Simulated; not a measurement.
# F24K4Nb4, a composed functional +U: a self-consistent calculation at fixed positions

Program: an electronic-structure code (development build), plane waves with its own PAW datasets. The cell is a slab in vacuum. It was generated, and needn't be a real material.

## Input

Lengths are in Å, energies in eV and positions fractional. Keys for the starting density, mixing and convergence are left out.

```yaml
crystal:
  lattice:
    - [5.298754, 0.0, 0.0]
    - [0.062168, -11.527979, 0.0]
    - [0.0, 0.0, 25.45432657]
  atoms:
    - { symbol: F, position: [0.091356, 0.987681, 0.44038693] }
    - { symbol: F, position: [0.109242, 0.751655, 0.61945283] }
    - { symbol: F, position: [0.700234, 0.759227, 0.43295626] }
    - { symbol: F, position: [0.720124, 0.54589, 0.61061155] }
    - { symbol: F, position: [0.860356, 0.059249, 0.35403174] }
    - { symbol: F, position: [0.892727, 0.841227, 0.54575886] }
    - { symbol: F, position: [0.304677, 0.692619, 0.47525465] }
    - { symbol: F, position: [0.215014, 0.491012, 0.66606856] }
    - { symbol: F, position: [0.163295, 0.461197, 0.45204296] }
    - { symbol: F, position: [0.130193, 0.238055, 0.63659006] }
    - { symbol: F, position: [0.732769, 0.311552, 0.376349] }
    - { symbol: F, position: [0.696142, 0.084392, 0.57114606] }
    - { symbol: F, position: [0.837845, 0.565952, 0.34640095] }
    - { symbol: F, position: [0.895117, 0.362357, 0.53361578] }
    - { symbol: F, position: [0.29314, 0.366195, 0.33767948] }
    - { symbol: F, position: [0.2697, 0.143704, 0.52321557] }
    - { symbol: F, position: [0.714866, 0.087036, 0.46021585] }
    - { symbol: F, position: [0.708041, 0.868298, 0.64680051] }
    - { symbol: F, position: [0.733086, 0.553654, 0.47655127] }
    - { symbol: F, position: [0.694521, 0.337638, 0.66501027] }
    - { symbol: F, position: [0.260552, 0.154372, 0.38879778] }
    - { symbol: F, position: [0.29895, 0.96608, 0.57130538] }
    - { symbol: F, position: [0.298007, 0.702297, 0.36234582] }
    - { symbol: F, position: [0.303341, 0.477123, 0.56588507] }
    - { symbol: K, position: [0.504037, 0.92004, 0.37857049] }
    - { symbol: K, position: [0.512291, 0.725262, 0.56348676] }
    - { symbol: K, position: [0.50745, 0.320701, 0.47510568] }
    - { symbol: K, position: [0.523968, 0.108823, 0.65529011] }
    - { symbol: Nb, position: [0.994942, 0.223573, 0.33393144] }
    - { symbol: Nb, position: [0.982948, 0.018427, 0.51946753] }
    - { symbol: Nb, position: [0.983873, 0.632659, 0.41952303] }
    - { symbol: Nb, position: [0.987527, 0.400926, 0.60414785] }
kpoints:
  mp_grid: { grid: [4, 2, 1], shift: [0.0, 0.0, 0.0] }
magnetization:
  spin_polarized: false
scf:
  occupations: { method: fermi_dirac }
  lower_state_search: "off"
hamiltonian:
  pseudopotentials: { kind: paw }
  xc: { exchange: slater, correlation: vwn5 }
  hubbard:
    projectors: all-electron-ortho-atomic
    sites: [{ species: Nb, l: d, u_eff: 1.71 }]
efield:
  axis: 3
  dipole_correction: true
basis:
  ecutwfc: 420
```

## Result

- Free energy: -42803.6634 eV per cell, -1337.6145 eV per atom (its zero depends on the PAW datasets)
- Energy extrapolated to zero smearing: -42803.4047 eV per cell
- Valence electrons: 256
- k-points at the start of the run: 6
- Spin: not polarised

Electrons near each atom are the smooth valence density's integral over a sphere (radii in Å: F 0.96, K 1.40, Nb 1.40). The spheres may overlap, only waves up to 11 Å⁻¹ are summed, and the values aren't ionic charges.

| Atom | Electrons |
|---|---|
| F 1 | 6.60 |
| F 2 | 6.38 |
| F 3 | 6.59 |
| F 4 | 6.55 |
| F 5 | 6.62 |
| F 6 | 6.55 |
| F 7 | 6.55 |
| F 8 | 6.51 |
| F 9 | 6.56 |
| F 10 | 6.59 |
| F 11 | 6.59 |
| F 12 | 6.60 |
| F 13 | 6.55 |
| F 14 | 6.68 |
| F 15 | 6.54 |
| F 16 | 6.60 |
| F 17 | 6.60 |
| F 18 | 6.40 |
| F 19 | 6.56 |
| F 20 | 6.55 |
| F 21 | 6.58 |
| F 22 | 6.57 |
| F 23 | 6.56 |
| F 24 | 6.59 |
| K 25 | 7.81 |
| K 26 | 7.84 |
| K 27 | 7.81 |
| K 28 | 7.82 |
| Nb 29 | 10.90 |
| Nb 30 | 10.71 |
| Nb 31 | 10.53 |
| Nb 32 | 10.86 |

Eigenvalues of the Hubbard occupation matrices (for one spin):

- Nb 29 4d: 0.16 0.20 0.20 0.26 0.66
- Nb 30 4d: 0.24 0.24 0.24 0.29 0.31
- Nb 31 4d: 0.23 0.24 0.25 0.29 0.31
- Nb 32 4d: 0.23 0.25 0.25 0.30 0.31

Long-wave Fourier components of the smooth valence density, as its integral over the cell times exp(-iG·r), in electrons:

| h k l | d, Å | Re | Im |
|---|---|---|---|
| 0 0 1 | 25.454 | -202 | -2.24 |
| 0 0 2 | 12.727 | 78.6 | 0.69 |
| 0 1 0 | 11.528 | -5.55 | -18.2 |
| 0 1 1 | 10.501 | 0.52 | 4.06 |
| 0 1 -1 | 10.501 | 2.41 | 11.0 |
| 0 1 2 | 8.544 | 5.13 | 16.1 |
| 0 1 -2 | 8.544 | 8.34 | 9.10 |
| 0 0 3 | 8.485 | 27.1 | 4.04 |
| 0 1 3 | 6.833 | -4.60 | -18.6 |
| 0 1 -3 | 6.833 | -17.7 | -20.7 |
| 0 0 4 | 6.364 | -57.2 | -7.72 |
| 0 2 0 | 5.764 | 7.11 | -7.51 |
| 0 2 1 | 5.622 | -27.8 | 18.0 |
| 0 2 -1 | 5.622 | 7.61 | -2.38 |

This state isn't known to be the ground state.
